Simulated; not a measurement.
# S4ZnIn2, PBE: a self-consistent calculation at fixed positions

Program: an electronic-structure code (development build), plane waves with its own PAW datasets. The cell is strained, with displaced atoms. It was generated, and needn't be a real material.

## Input

Lengths are in Å, energies in eV and positions fractional. Keys for the starting density, mixing and convergence are left out.

```yaml
crystal:
  lattice:
    - [3.957355, 0.027994, -0.027399]
    - [-1.954434, 3.289186, 0.02702]
    - [-2.058511, 1.136417, 12.041133]
  atoms:
    - { symbol: S, position: [0.453766, 0.520414, 0.381465] }
    - { symbol: S, position: [0.296238, 0.705171, 0.884674] }
    - { symbol: S, position: [0.874575, 0.135212, 0.614559] }
    - { symbol: S, position: [0.038986, 0.970047, 0.116866] }
    - { symbol: Zn, position: [0.394381, 0.621066, 0.186763] }
    - { symbol: In, position: [0.188894, 0.850819, 0.497324] }
    - { symbol: In, position: [0.928444, 0.070701, 0.811271] }
kpoints:
  mp_grid: { grid: [5, 6, 2], shift: [0.0, 0.5, 0.0] }
magnetization:
  spin_polarized: false
scf:
  occupations: { method: fermi_dirac }
  lower_state_search: "off"
hamiltonian:
  pseudopotentials: { kind: paw }
  xc: pbe
total_charge: -1
basis:
  ecutwfc: 420
```

## Result

- Free energy: -18118.3822 eV per cell, -2588.3403 eV per atom (its zero depends on the PAW datasets)
- Energy extrapolated to zero smearing: -18118.3375 eV per cell
- Valence electrons: 63
- k-points at the start of the run: 30
- Spin: not polarised

Electrons near each atom are the smooth valence density's integral over a sphere (radii in Å: S 1.32, Zn 1.40, In 1.40). The spheres may overlap, only waves up to 11 Å⁻¹ are summed, and the values aren't ionic charges.

| Atom | Electrons |
|---|---|
| S 1 | 5.44 |
| S 2 | 5.52 |
| S 3 | 5.49 |
| S 4 | 5.39 |
| Zn 5 | 11.39 |
| In 6 | 11.55 |
| In 7 | 11.79 |

Long-wave Fourier components of the smooth valence density, as its integral over the cell times exp(-iG·r), in electrons:

| h k l | d, Å | Re | Im |
|---|---|---|---|
| 0 0 1 | 12.022 | -3.22 | 0.36 |
| 0 0 2 | 6.011 | -2.25 | 0.26 |
| 0 0 3 | 4.007 | -26.5 | -0.51 |
| 1 0 0 | 3.398 | 5.01 | -12.1 |
| 1 -1 -1 | 3.363 | 6.20 | 12.0 |
| 1 0 -1 | 3.362 | 8.27 | -11.1 |
| 1 -1 0 | 3.306 | 4.97 | 12.8 |
| 0 1 0 | 3.287 | 6.90 | 10.8 |
| 0 1 1 | 3.254 | 6.88 | 11.9 |
| 1 0 1 | 3.186 | -9.69 | 16.6 |
| 1 -1 -2 | 3.176 | -9.32 | -16.7 |
| 1 0 -2 | 3.097 | 3.89 | -7.67 |
| 0 1 -1 | 3.093 | -11.0 | -14.3 |
| 1 -1 1 | 3.036 | 4.01 | 7.71 |

This state isn't known to be the ground state.
